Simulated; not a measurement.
# Er2B2N2, PBE: a self-consistent calculation at fixed positions

Program: an electronic-structure code (development build), plane waves with its own PAW datasets. The cell is a known structure type with other elements put in, at an estimated volume. It was generated, and needn't be a real material.

## Input

Lengths are in Å, energies in eV and positions fractional. Keys for the starting density, mixing and convergence are left out.

```yaml
crystal:
  lattice:
    - [3.66465231, 0.0, 0.0]
    - [1.83232615, -6.04487211, 0.0]
    - [0.0, 0.0, -3.39918982]
  atoms:
    - { symbol: Er, position: [0.1386, 0.7228, 0.75], spin: 3, spin_axis: [0.12766, 0.65718, 0.74284] }
    - { symbol: Er, position: [0.8614, 0.2772, 0.25], spin: 3, spin_axis: [0.42643, -0.61773, 0.66073] }
    - { symbol: B, position: [0.4624, 0.0752, 0.75] }
    - { symbol: B, position: [0.5376, 0.9248, 0.25] }
    - { symbol: "N", position: [0.3357, 0.3286, 0.75] }
    - { symbol: "N", position: [0.6643, 0.6714, 0.25] }
kpoints:
  mp_grid: { grid: [5, 3, 5], shift: [0.0, 0.0, 0.5] }
magnetization:
  noncollinear: true
  spin_orbit: false
scf:
  occupations: { method: fermi_dirac }
hamiltonian:
  pseudopotentials: { kind: paw }
  xc: pbe
basis:
  ecutwfc: 420
```

## Result

- Free energy: -25260.9477 eV per cell, -4210.1579 eV per atom (its zero depends on the PAW datasets)
- Energy extrapolated to zero smearing: -25260.8596 eV per cell
- Valence electrons: 60
- k-points at the start of the run: 24
- Spin: spinor wavefunctions
- Total spin moment of the cell: about (0.0, 0.0, 0.0) μB

Electrons near each atom are the smooth valence density's integral over a sphere (radii in Å: Er 1.40, B 1.15, N 1.02). The spheres may overlap, only waves up to 11 Å⁻¹ are summed, and the values aren't ionic charges. The spin moments are the program's own, under a smooth weight round each atom that overlaps its neighbours', so an atom can show some of a neighbour's spin and they needn't add up to the total.

| Atom | Electrons | Spin moment (x, y, z), μB |
|---|---|---|
| Er 1 | 20.01 | -0.59, 2.50, 0.16 |
| Er 2 | 20.01 | 0.58, -2.50, -0.17 |
| B 3 | 3.24 | 0.00, 0.00, 0.00 |
| B 4 | 3.24 | 0.00, 0.00, 0.00 |
| N 5 | 4.97 | 0.00, -0.01, 0.00 |
| N 6 | 4.97 | 0.00, 0.01, 0.00 |

Long-wave Fourier components of the smooth valence density, as its integral over the cell times exp(-iG·r), in electrons:

| h k l | d, Å | Re | Im |
|---|---|---|---|
| 0 1 0 | 6.045 | -6.55 | 0.00 |
| 1 0 0 | 3.507 | 13.2 | 0.00 |
| 1 1 0 | 3.507 | 13.2 | 0.00 |
| 0 2 0 | 3.022 | -29.3 | 0.00 |
| 0 1 1 | 2.963 | -21.2 | 0.00 |
| 0 1 -1 | 2.963 | 21.2 | 0.00 |
| 1 2 0 | 2.711 | -18.7 | 0.00 |
| 1 -1 0 | 2.711 | -18.7 | 0.00 |
| 1 0 1 | 2.441 | 24.3 | 0.00 |
| 1 0 -1 | 2.441 | -24.3 | 0.00 |
| 1 1 1 | 2.441 | -24.3 | 0.00 |
| 1 1 -1 | 2.441 | 24.3 | 0.00 |
| 0 2 1 | 2.259 | 4.60 | 0.00 |
| 0 2 -1 | 2.259 | -4.60 | 0.00 |

This state isn't known to be the ground state. An open f shell has many self-consistent states, and a run often ends in a higher one.
